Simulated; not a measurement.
# Sm2Os10, PBE: a self-consistent calculation at fixed positions

Program: an electronic-structure code (development build), plane waves with its own PAW datasets. The cell is a known structure type with other elements put in, at an estimated volume. It was generated, and needn't be a real material.

## Input

Lengths are in Å, energies in eV and positions fractional. Keys for the starting density, mixing and convergence are left out.

```yaml
crystal:
  lattice:
    - [5.11948686, 0.0, 0.0]
    - [-5.11948586, 8.86721851, 0.0]
    - [0.0, 0.0, 4.2834417]
  atoms:
    - { symbol: Sm, position: [0.0, 0.0, 0.0] }
    - { symbol: Sm, position: [0.0, 0.5, 0.0] }
    - { symbol: Os, position: [0.3333, 0.33335, 0.0] }
    - { symbol: Os, position: [0.3333, 0.83335, 0.0] }
    - { symbol: Os, position: [0.6666, 0.16665, 0.0] }
    - { symbol: Os, position: [0.6666, 0.66665, 0.0] }
    - { symbol: Os, position: [0.5, 0.0, 0.5] }
    - { symbol: Os, position: [0.5, 0.5, 0.5] }
    - { symbol: Os, position: [0.5, 0.25, 0.5] }
    - { symbol: Os, position: [0.5, 0.75, 0.5] }
    - { symbol: Os, position: [0.0, 0.25, 0.5] }
    - { symbol: Os, position: [0.0, 0.75, 0.5] }
kpoints:
  mp_grid: { grid: [4, 2, 4], shift: [0.0, 0.0, 0.0] }
magnetization:
  spin_polarized: true
scf:
  occupations: { method: fermi_dirac }
hamiltonian:
  pseudopotentials: { kind: paw }
  xc: pbe
basis:
  ecutwfc: 420
```

## Result

- Free energy: -130329.7248 eV per cell, -10860.8104 eV per atom (its zero depends on the PAW datasets)
- Energy extrapolated to zero smearing: -130329.3202 eV per cell
- Valence electrons: 192
- k-points at the start of the run: 20 (the crystal's symmetry wasn't imposed)
- Spin: collinear
- Total spin moment of the cell: about 11.1 μB

Electrons near each atom are the smooth valence density's integral over a sphere (radii in Å: Sm 1.40, Os 1.40). The spheres may overlap, only waves up to 11 Å⁻¹ are summed, and the values aren't ionic charges. The spin moments are the program's own, from other spheres that don't overlap.

| Atom | Electrons | Spin moment, μB |
|---|---|---|
| Sm 1 | 13.94 | 5.34 |
| Sm 2 | 13.94 | 5.34 |
| Os 3 | 15.21 | 0.07 |
| Os 4 | 15.21 | 0.07 |
| Os 5 | 15.21 | 0.07 |
| Os 6 | 15.21 | 0.07 |
| Os 7 | 15.34 | -0.06 |
| Os 8 | 15.34 | -0.06 |
| Os 9 | 15.34 | -0.06 |
| Os 10 | 15.34 | -0.06 |
| Os 11 | 15.34 | -0.06 |
| Os 12 | 15.34 | -0.06 |

Long-wave Fourier components of the smooth valence density, as its integral over the cell times exp(-iG·r), in electrons:

| h k l | d, Å | Re | Im |
|---|---|---|---|
| 0 2 0 | 4.434 | -25.1 | 0.00 |
| 1 0 0 | 4.434 | -25.1 | -0.01 |
| 1 -2 0 | 4.434 | -25.1 | -0.01 |
| 0 0 1 | 4.283 | -0.84 | 0.00 |
| 0 2 1 | 3.081 | 17.8 | 0.00 |
| 0 2 -1 | 3.081 | 17.8 | 0.00 |
| 1 0 1 | 3.081 | 17.8 | -0.01 |
| 1 0 -1 | 3.081 | 17.8 | -0.01 |
| 1 -2 1 | 3.081 | 17.8 | -0.01 |
| 1 -2 -1 | 3.081 | 17.8 | -0.01 |
| 1 2 0 | 2.560 | 29.5 | 0.01 |
| 1 -4 0 | 2.560 | 29.5 | 0.01 |
| 2 -2 0 | 2.560 | 29.5 | 0.02 |
| 0 4 0 | 2.217 | 36.2 | 0.00 |

This state isn't known to be the ground state. An open f shell has many self-consistent states, and a run often ends in a higher one.
